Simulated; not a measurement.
# K2MnSe2O6, r2SCAN: a self-consistent calculation at fixed positions

Program: an electronic-structure code (development build), plane waves with its own PAW datasets. The cell matches entry 2001032 of the Crystallography Open Database, at 0.984 times its volume per atom.

## Input

Lengths are in Å, energies in eV and positions fractional. Keys for the starting density, mixing and convergence are left out.

```yaml
crystal:
  lattice:
    - [2.79255523, 1.61228164, 6.18920755]
    - [-2.79255523, 1.61228164, 6.18920755]
    - [0.0, -3.22456328, 6.18920755]
  atoms:
    - { symbol: K, position: [0.19504, 0.19504, 0.19504] }
    - { symbol: K, position: [0.80496, 0.80496, 0.80496] }
    - { symbol: Mn, position: [0.0, 0.0, 0.0] }
    - { symbol: Se, position: [0.62803, 0.62803, 0.62803] }
    - { symbol: Se, position: [0.37197, 0.37197, 0.37197] }
    - { symbol: O, position: [0.74849, 0.27419, 0.74849] }
    - { symbol: O, position: [0.74849, 0.74849, 0.27419] }
    - { symbol: O, position: [0.27419, 0.74849, 0.74849] }
    - { symbol: O, position: [0.25151, 0.72581, 0.25151] }
    - { symbol: O, position: [0.72581, 0.25151, 0.25151] }
    - { symbol: O, position: [0.25151, 0.25151, 0.72581] }
kpoints:
  mp_grid: { grid: [4, 4, 4], shift: [0.5, 0.5, 0.5] }
magnetization:
  spin_polarized: false
scf:
  occupations: { method: fermi_dirac }
  lower_state_search: "off"
hamiltonian:
  pseudopotentials: { kind: paw }
  xc: r2scan
basis:
  ecutwfc: 500
```

## Result

- Free energy: -21354.3149 eV per cell, -1941.3014 eV per atom (its zero depends on the PAW datasets)
- Energy extrapolated to zero smearing: -21354.1942 eV per cell
- Valence electrons: 101
- k-points at the start of the run: 10
- Spin: not polarised

Electrons near each atom are the smooth valence density's integral over a sphere (radii in Å: K 1.40, Mn 1.40, Se 1.40, O 0.95). The spheres may overlap, only waves up to 11 Å⁻¹ are summed, and the values aren't ionic charges.

| Atom | Electrons |
|---|---|
| K 1 | 7.85 |
| K 2 | 7.85 |
| Mn 3 | 14.16 |
| Se 4 | 17.06 |
| Se 5 | 17.06 |
| O 6 | 5.79 |
| O 7 | 5.79 |
| O 8 | 5.79 |
| O 9 | 5.79 |
| O 10 | 5.79 |
| O 11 | 5.79 |

Long-wave Fourier components of the smooth valence density, as its integral over the cell times exp(-iG·r), in electrons:

| h k l | d, Å | Re | Im |
|---|---|---|---|
| 1 1 1 | 6.189 | 26.1 | 0.00 |
| 0 0 1 | 4.681 | -2.82 | 0.00 |
| 0 1 0 | 4.681 | -2.82 | 0.00 |
| 1 0 0 | 4.681 | -2.82 | 0.00 |
| 0 1 1 | 4.290 | 11.5 | 0.00 |
| 1 0 1 | 4.290 | 11.5 | 0.00 |
| 1 1 0 | 4.290 | 11.5 | 0.00 |
| 1 1 2 | 3.349 | -19.1 | 0.00 |
| 2 1 1 | 3.349 | -19.1 | 0.00 |
| 1 2 1 | 3.349 | -19.1 | 0.00 |
| 2 2 2 | 3.095 | -8.29 | 0.00 |
| 2 1 2 | 2.946 | 36.9 | 0.00 |
| 1 2 2 | 2.946 | 36.9 | 0.00 |
| 2 2 1 | 2.946 | 36.9 | 0.00 |

This state isn't known to be the ground state.
